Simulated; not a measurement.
# Nd2Bi4O8Br2, PBE +U: a self-consistent calculation at fixed positions

Program: an electronic-structure code (development build), plane waves with its own PAW datasets. The cell matches entry 1526511 of the Crystallography Open Database, at 1.038 times its volume per atom.

## Input

Lengths are in Å, energies in eV and positions fractional. Keys for the starting density, mixing and convergence are left out.

```yaml
crystal:
  lattice:
    - [3.97674708, 3.97674708, 0.0]
    - [3.97674708, -3.97674708, 0.0]
    - [0.0, 0.0, 9.3345974]
  atoms:
    - { symbol: Nd, position: [0.0, 0.0, 0.0], spin: 3.0 }
    - { symbol: Nd, position: [0.5, 0.5, 0.0], spin: -3.0 }
    - { symbol: Bi, position: [0.0, 0.5, 0.7242], spin: 0.0 }
    - { symbol: Bi, position: [0.5, 0.0, 0.7242], spin: 0.0 }
    - { symbol: Bi, position: [0.0, 0.5, 0.2758], spin: 0.0 }
    - { symbol: Bi, position: [0.5, 0.0, 0.2758], spin: 0.0 }
    - { symbol: O, position: [0.25, 0.25, 0.839], spin: 0.0 }
    - { symbol: O, position: [0.75, 0.75, 0.839], spin: 0.0 }
    - { symbol: O, position: [0.25, 0.75, 0.839], spin: 0.0 }
    - { symbol: O, position: [0.75, 0.25, 0.839], spin: 0.0 }
    - { symbol: O, position: [0.25, 0.25, 0.161], spin: 0.0 }
    - { symbol: O, position: [0.75, 0.75, 0.161], spin: 0.0 }
    - { symbol: O, position: [0.25, 0.75, 0.161], spin: 0.0 }
    - { symbol: O, position: [0.75, 0.25, 0.161], spin: 0.0 }
    - { symbol: Br, position: [0.0, 0.0, 0.5], spin: 0.0 }
    - { symbol: Br, position: [0.5, 0.5, 0.5], spin: 0.0 }
kpoints:
  mp_grid: { grid: [3, 3, 2], shift: [0.0, 0.0, 0.5] }
magnetization:
  spin_polarized: true
scf:
  occupations: { method: fermi_dirac }
hamiltonian:
  pseudopotentials: { kind: paw }
  xc: pbe
  hubbard:
    projectors: all-electron-ortho-atomic
    sites: [{ species: Nd, l: f, u_eff: 2.7 }]
basis:
  ecutwfc: 420
```

## Result

- Free energy: -74364.1086 eV per cell, -4647.7568 eV per atom (its zero depends on the PAW datasets)
- Energy extrapolated to zero smearing: -74364.1082 eV per cell
- Valence electrons: 150
- k-points at the start of the run: 9 (the crystal's symmetry wasn't imposed)
- Spin: collinear
- Total spin moment of the cell: about 0.0 μB

Electrons near each atom are the smooth valence density's integral over a sphere (radii in Å: Nd 1.40, Bi 1.40, O 0.95, Br 1.40). The spheres may overlap, only waves up to 11 Å⁻¹ are summed, and the values aren't ionic charges. The spin moments are the program's own, from other spheres that don't overlap.

| Atom | Electrons | Spin moment, μB |
|---|---|---|
| Nd 1 | 11.45 | 2.92 |
| Nd 2 | 11.45 | -2.92 |
| Bi 3 | 12.68 | 0.00 |
| Bi 4 | 12.68 | 0.00 |
| Bi 5 | 12.68 | 0.00 |
| Bi 6 | 12.68 | 0.00 |
| O 7 | 5.67 | 0.00 |
| O 8 | 5.67 | 0.00 |
| O 9 | 5.67 | 0.00 |
| O 10 | 5.67 | 0.00 |
| O 11 | 5.67 | 0.00 |
| O 12 | 5.67 | 0.00 |
| O 13 | 5.67 | 0.00 |
| O 14 | 5.67 | 0.00 |
| Br 15 | 6.05 | 0.00 |
| Br 16 | 6.05 | 0.00 |

Long-wave Fourier components of the smooth valence density, as its integral over the cell times exp(-iG·r), in electrons:

| h k l | d, Å | Re | Im |
|---|---|---|---|
| 0 0 1 | 9.335 | 28.5 | 0.00 |
| 0 0 2 | 4.667 | -31.3 | 0.00 |
| 1 1 0 | 3.977 | -13.5 | 0.00 |
| 1 -1 0 | 3.977 | -13.5 | 0.00 |
| 1 1 1 | 3.659 | 14.7 | 0.00 |
| 1 1 -1 | 3.659 | 14.7 | 0.00 |
| 1 -1 1 | 3.659 | 14.7 | 0.00 |
| 1 -1 -1 | 3.659 | 14.7 | 0.00 |
| 0 0 3 | 3.111 | -14.0 | 0.00 |
| 1 1 2 | 3.027 | 49.0 | 0.00 |
| 1 1 -2 | 3.027 | 49.0 | 0.00 |
| 1 -1 2 | 3.027 | 49.0 | 0.00 |
| 1 -1 -2 | 3.027 | 49.0 | 0.00 |
| 0 2 0 | 2.812 | 11.5 | 0.00 |

This state isn't known to be the ground state. An open f shell has many self-consistent states, and a run often ends in a higher one.
